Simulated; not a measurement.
# In2N2, a composed functional: a self-consistent calculation at fixed positions

Program: an electronic-structure code (development build), plane waves with its own PAW datasets. The cell matches entry 1010169 of the Crystallography Open Database, at 1.032 times its volume per atom.

## Input

Lengths are in Å, energies in eV and positions fractional. Keys for the starting density, mixing and convergence are left out.

```yaml
crystal:
  lattice:
    - [3.570794, 0.0, 0.0]
    - [-1.785397, 3.092401, 0.0]
    - [0.0, 0.0, 5.753901]
  atoms:
    - { symbol: In, position: [0.3333, 0.6667, 0.0] }
    - { symbol: In, position: [0.6666, 0.3333, 0.5] }
    - { symbol: "N", position: [0.3333, 0.6667, 0.375] }
    - { symbol: "N", position: [0.6666, 0.3333, 0.875] }
kpoints:
  mp_grid: { grid: [6, 6, 3], shift: [0.0, 0.0, 0.0] }
magnetization:
  spin_polarized: false
scf:
  occupations: { method: fermi_dirac }
  lower_state_search: "off"
hamiltonian:
  pseudopotentials: { kind: paw }
  xc: { exchange: { pbe: 0.22, b88: 0.78 }, correlation: lda }
basis:
  ecutwfc: 420
```

## Result

- Free energy: -12119.3769 eV per cell, -3029.8442 eV per atom (its zero depends on the PAW datasets)
- Energy extrapolated to zero smearing: -12119.3734 eV per cell
- Valence electrons: 36
- k-points at the start of the run: 26
- Spin: not polarised

Electrons near each atom are the smooth valence density's integral over a sphere (radii in Å: In 1.40, N 1.02). The spheres may overlap, only waves up to 11 Å⁻¹ are summed, and the values aren't ionic charges.

| Atom | Electrons |
|---|---|
| In 1 | 11.68 |
| In 2 | 11.68 |
| N 3 | 4.87 |
| N 4 | 4.87 |

Long-wave Fourier components of the smooth valence density, as its integral over the cell times exp(-iG·r), in electrons:

| h k l | d, Å | Re | Im |
|---|---|---|---|
| 0 1 0 | 3.092 | -11.4 | 0.00 |
| 1 0 0 | 3.092 | -11.4 | 0.00 |
| 1 -1 0 | 3.092 | -11.4 | 0.00 |
| 0 0 2 | 2.877 | 14.6 | 6.88 |
| 0 1 1 | 2.724 | 3.97 | 8.06 |
| 0 1 -1 | 2.724 | -3.97 | 8.06 |
| 1 0 1 | 2.724 | -3.97 | -8.06 |
| 1 0 -1 | 2.724 | 3.97 | -8.06 |
| 1 -1 1 | 2.724 | 3.97 | 8.06 |
| 1 -1 -1 | 2.724 | -3.97 | 8.06 |
| 0 1 2 | 2.106 | -5.21 | -2.23 |
| 0 1 -2 | 2.106 | -5.21 | 2.23 |
| 1 0 2 | 2.106 | -5.21 | -2.24 |
| 1 0 -2 | 2.106 | -5.21 | 2.23 |

This state isn't known to be the ground state.
